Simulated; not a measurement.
# CdF2, revPBE: a self-consistent calculation at fixed positions

Program: an electronic-structure code (development build), plane waves with its own PAW datasets. The cell is a known structure type with other elements put in, at an estimated volume. It was generated, and needn't be a real material.

## Input

Lengths are in Å, energies in eV and positions fractional. Keys for the starting density, mixing and convergence are left out.

```yaml
crystal:
  lattice:
    - [3.230381, 0.0, 0.0]
    - [-1.61519, 2.797594, 0.0]
    - [-1.61519, 0.932531, 4.883329]
  atoms:
    - { symbol: Cd, position: [0.0, 0.0, 0.0] }
    - { symbol: F, position: [0.25, 0.75, 0.75] }
    - { symbol: F, position: [0.75, 0.25, 0.25] }
kpoints:
  mp_grid: { grid: [7, 7, 4], shift: [0.5, 0.5, 0.0] }
magnetization:
  spin_polarized: false
scf:
  occupations: { method: fermi_dirac, width: 0.0118 }
  lower_state_search: "off"
hamiltonian:
  pseudopotentials: { kind: paw }
  xc: revpbe
basis:
  ecutwfc: 420
```

## Result

- Free energy: -9880.4640 eV per cell, -3293.4880 eV per atom (its zero depends on the PAW datasets)
- Energy extrapolated to zero smearing: -9880.4640 eV per cell
- Valence electrons: 34
- k-points at the start of the run: 60
- Spin: not polarised

Electrons near each atom are the smooth valence density's integral over a sphere (radii in Å: Cd 1.40, F 0.96). The spheres may overlap, only waves up to 11 Å⁻¹ are summed, and the values aren't ionic charges.

| Atom | Electrons |
|---|---|
| Cd 1 | 18.73 |
| F 2 | 6.70 |
| F 3 | 6.70 |

Long-wave Fourier components of the smooth valence density, as its integral over the cell times exp(-iG·r), in electrons:

| h k l | d, Å | Re | Im |
|---|---|---|---|
| 0 0 1 | 4.883 | 16.7 | 0.00 |
| 0 1 0 | 2.748 | 12.7 | 0.00 |
| 1 0 0 | 2.748 | 12.7 | 0.00 |
| 1 -1 -1 | 2.748 | 12.7 | 0.00 |
| 0 1 1 | 2.614 | 2.09 | 0.00 |
| 1 -1 0 | 2.614 | 2.09 | 0.00 |
| 1 0 -1 | 2.614 | 2.09 | 0.00 |
| 0 0 2 | 2.442 | 2.01 | 0.00 |
| 0 1 -1 | 2.223 | 19.5 | 0.00 |
| 1 0 1 | 2.223 | 19.5 | 0.00 |
| 1 -1 -2 | 2.223 | 19.5 | 0.00 |
| 0 1 2 | 2.023 | 9.46 | 0.00 |
| 1 0 -2 | 2.023 | 9.46 | 0.00 |
| 1 -1 1 | 2.023 | 9.46 | 0.00 |

This state isn't known to be the ground state.
